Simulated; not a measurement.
# Ni2P2Tm, PBE: a self-consistent calculation at fixed positions

Program: an electronic-structure code (development build), plane waves with its own PAW datasets. The cell is strained, with displaced atoms. It was generated, and needn't be a real material.

## Input

Lengths are in Å, energies in eV and positions fractional. Keys for the starting density, mixing and convergence are left out.

```yaml
crystal:
  lattice:
    - [2.0e-05, 3.707506, 0.000186]
    - [3.708401, 2.0e-05, 7.8e-05]
    - [1.854116, 1.853536, -4.514394]
  atoms:
    - { symbol: Ni, position: [0.738388, 0.27469, 0.505717] }
    - { symbol: Ni, position: [0.310259, 0.729944, 0.485877] }
    - { symbol: P, position: [0.336401, 0.363964, 0.255717] }
    - { symbol: P, position: [0.573845, 0.639618, 0.745376] }
    - { symbol: Tm, position: [0.027092, 0.999594, 0.997478] }
kpoints:
  mp_grid: { grid: [5, 5, 4], shift: [0.5, 0.5, 0.5] }
magnetization:
  spin_polarized: false
scf:
  occupations: { method: fermi_dirac }
  lower_state_search: "off"
hamiltonian:
  pseudopotentials: { kind: paw }
  xc: pbe
basis:
  ecutwfc: 420
```

## Result

- Free energy: -26105.1854 eV per cell, -5221.0371 eV per atom (its zero depends on the PAW datasets)
- Energy extrapolated to zero smearing: -26105.0140 eV per cell
- Valence electrons: 69
- k-points at the start of the run: 50
- Spin: not polarised

Electrons near each atom are the smooth valence density's integral over a sphere (radii in Å: Ni 1.38, P 1.39, Tm 1.40). The spheres may overlap, only waves up to 11 Å⁻¹ are summed, and the values aren't ionic charges.

| Atom | Electrons |
|---|---|
| Ni 1 | 18.70 |
| Ni 2 | 18.85 |
| P 3 | 5.58 |
| P 4 | 5.98 |
| Tm 5 | 21.15 |

Long-wave Fourier components of the smooth valence density, as its integral over the cell times exp(-iG·r), in electrons:

| h k l | d, Å | Re | Im |
|---|---|---|---|
| 0 0 1 | 4.514 | -12.6 | -0.52 |
| 0 1 0 | 3.430 | 9.94 | 0.15 |
| 0 1 1 | 3.430 | 19.4 | 0.43 |
| 1 0 0 | 3.430 | 7.07 | -2.87 |
| 1 0 1 | 3.429 | 18.6 | -4.09 |
| 1 1 1 | 2.622 | -8.44 | 2.13 |
| 1 -1 0 | 2.622 | -6.85 | 1.58 |
| 0 1 -1 | 2.337 | 16.5 | -0.27 |
| 0 1 2 | 2.337 | 8.28 | 0.21 |
| 1 0 -1 | 2.337 | 20.8 | -3.31 |
| 1 0 2 | 2.337 | 12.0 | -1.21 |
| 1 1 0 | 2.267 | 35.4 | -6.05 |
| 1 -1 -1 | 2.267 | 33.5 | -5.87 |
| 1 -1 1 | 2.267 | 34.4 | -4.61 |

This state isn't known to be the ground state.
